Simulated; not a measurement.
# Hf2Li4F12, a composed functional: a self-consistent calculation at fixed positions

Program: an electronic-structure code (development build), plane waves with its own PAW datasets. The cell is a slab in vacuum. It was generated, and needn't be a real material.

## Input

Lengths are in Å, energies in eV and positions fractional. Keys for the starting density, mixing and convergence are left out.

```yaml
crystal:
  lattice:
    - [4.950686, 0.0, 0.0]
    - [2.417097, -4.353938, 0.0]
    - [0.0, 0.0, 25.01749522]
  atoms:
    - { symbol: Hf, position: [0.015903, 0.997945, 0.33976223] }
    - { symbol: Hf, position: [0.049399, 0.972294, 0.51663405] }
    - { symbol: Li, position: [0.33779, 0.337854, 0.42893862] }
    - { symbol: Li, position: [0.373849, 0.32905, 0.61324208] }
    - { symbol: Li, position: [0.691018, 0.664835, 0.42901758] }
    - { symbol: Li, position: [0.73717, 0.644478, 0.6194431] }
    - { symbol: F, position: [0.35399, 0.986692, 0.3851224] }
    - { symbol: F, position: [0.382731, 0.974669, 0.56738378] }
    - { symbol: F, position: [0.027869, 0.678363, 0.38532233] }
    - { symbol: F, position: [0.031704, 0.682209, 0.56653704] }
    - { symbol: F, position: [0.662603, 0.338305, 0.38138096] }
    - { symbol: F, position: [0.72035, 0.319087, 0.57240877] }
    - { symbol: F, position: [0.358012, 0.674051, 0.4748532] }
    - { symbol: F, position: [0.370226, 0.653609, 0.65568487] }
    - { symbol: F, position: [0.031294, 0.329067, 0.47211054] }
    - { symbol: F, position: [0.083279, 0.288468, 0.6571759] }
    - { symbol: F, position: [0.691038, 0.001657, 0.47181485] }
    - { symbol: F, position: [0.75808, 0.957723, 0.66023777] }
kpoints:
  mp_grid: { grid: [4, 4, 1], shift: [0.5, 0.5, 0.0] }
magnetization:
  spin_polarized: false
scf:
  occupations: { method: fermi_dirac }
  lower_state_search: "off"
hamiltonian:
  pseudopotentials: { kind: paw }
  xc: { exchange: pbe, correlation: lyp }
efield:
  axis: 3
  dipole_correction: true
  amplitude: -0.273
basis:
  ecutwfc: 420
```

## Result

- Free energy: -41965.4990 eV per cell, -2331.4166 eV per atom (its zero depends on the PAW datasets)
- Energy extrapolated to zero smearing: -41965.2809 eV per cell
- Valence electrons: 148
- k-points at the start of the run: 8
- Spin: not polarised

Electrons near each atom are the smooth valence density's integral over a sphere (radii in Å: Hf 1.40, Li 1.40, F 0.96). The spheres may overlap, only waves up to 11 Å⁻¹ are summed, and the values aren't ionic charges.

| Atom | Electrons |
|---|---|
| Hf 1 | 23.99 |
| Hf 2 | 24.50 |
| Li 3 | 3.67 |
| Li 4 | 3.54 |
| Li 5 | 3.52 |
| Li 6 | 3.48 |
| F 7 | 6.74 |
| F 8 | 6.71 |
| F 9 | 6.76 |
| F 10 | 6.75 |
| F 11 | 6.72 |
| F 12 | 6.70 |
| F 13 | 6.83 |
| F 14 | 6.45 |
| F 15 | 6.76 |
| F 16 | 6.46 |
| F 17 | 6.76 |
| F 18 | 6.43 |

Long-wave Fourier components of the smooth valence density, as its integral over the cell times exp(-iG·r), in electrons:

| h k l | d, Å | Re | Im |
|---|---|---|---|
| 0 0 1 | 25.017 | -116 | -8.67 |
| 0 0 2 | 12.509 | 45.0 | 8.76 |
| 0 0 3 | 8.339 | 11.3 | 0.20 |
| 0 0 4 | 6.254 | -19.8 | -11.4 |
| 0 0 5 | 5.003 | -8.54 | 17.5 |
| 0 1 0 | 4.354 | 39.0 | 6.19 |
| 1 0 0 | 4.328 | 37.3 | -9.26 |
| 0 1 1 | 4.290 | -29.7 | -20.5 |
| 0 1 -1 | 4.290 | -28.8 | 9.32 |
| 1 1 0 | 4.279 | 38.6 | -2.93 |
| 1 0 1 | 4.265 | -28.9 | -5.65 |
| 1 0 -1 | 4.265 | -26.5 | 21.6 |
| 1 1 1 | 4.218 | -30.3 | -12.7 |
| 1 1 -1 | 4.218 | -27.6 | 18.1 |

This state isn't known to be the ground state.
